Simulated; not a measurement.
# TaCuS2, a composed functional: a self-consistent calculation at fixed positions

Program: an electronic-structure code (development build), plane waves with its own PAW datasets. The cell is a known structure type with other elements put in, at an estimated volume. It was generated, and needn't be a real material.

## Input

Lengths are in Å, energies in eV and positions fractional. Keys for the starting density, mixing and convergence are left out.

```yaml
crystal:
  lattice:
    - [3.609961, 0.0, 0.0]
    - [-1.80498, 3.126323, 0.0]
    - [0.0, -2.084211, 6.69117]
  atoms:
    - { symbol: Ta, position: [0.5, 0.0, 0.5] }
    - { symbol: Cu, position: [0.0, 0.0, 0.0], spin: 1.0 }
    - { symbol: S, position: [0.119, 0.238, 0.357] }
    - { symbol: S, position: [0.881, 0.762, 0.643] }
kpoints:
  mp_grid: { grid: [6, 6, 3], shift: [0, 0, 0] }
magnetization:
  spin_polarized: true
scf:
  occupations: { method: gaussian, width: 0.0758 }
hamiltonian:
  pseudopotentials: { kind: paw }
  xc:
    exchange: pbe
    correlation: pbe
    exx: { coeff: 0.475, omega: 0.179 }
basis:
  ecutwfc: 420
```

## Result

- Free energy: -18362.4023 eV per cell, -4590.6006 eV per atom (its zero depends on the PAW datasets)
- Energy extrapolated to zero smearing: -18362.4020 eV per cell
- Valence electrons: 44
- k-points at the start of the run: 34
- Spin: collinear
- Total spin moment of the cell: about 2.0 μB

Electrons near each atom are the smooth valence density's integral over a sphere (radii in Å: Ta 1.40, Cu 1.40, S 1.32). The spheres may overlap, only waves up to 11 Å⁻¹ are summed, and the values aren't ionic charges. The spin moments are the program's own, from other spheres that don't overlap.

| Atom | Electrons | Spin moment, μB |
|---|---|---|
| Ta 1 | 12.00 | 0.83 |
| Cu 2 | 18.24 | 0.04 |
| S 3 | 6.01 | 0.05 |
| S 4 | 6.01 | 0.05 |

Long-wave Fourier components of the smooth valence density, as its integral over the cell times exp(-iG·r), in electrons:

| h k l | d, Å | Re | Im |
|---|---|---|---|
| 0 0 1 | 6.691 | 0.37 | 0.00 |
| 0 0 2 | 3.346 | 21.2 | 0.00 |
| 0 1 -1 | 3.089 | 12.2 | 0.00 |
| 1 0 0 | 3.089 | 12.2 | 0.00 |
| 1 -1 0 | 3.089 | 12.2 | 0.00 |
| 0 1 0 | 2.985 | 21.6 | 0.00 |
| 1 0 -1 | 2.985 | 21.6 | 0.00 |
| 1 -1 1 | 2.985 | 21.6 | 0.00 |
| 0 1 -2 | 2.654 | 15.4 | 0.00 |
| 1 0 1 | 2.654 | 15.3 | 0.00 |
| 1 -1 -1 | 2.654 | 15.3 | 0.00 |
| 0 1 1 | 2.467 | 5.24 | 0.00 |
| 1 -1 2 | 2.467 | 5.36 | 0.00 |
| 1 0 -2 | 2.467 | 5.36 | 0.00 |

This state isn't known to be the ground state.
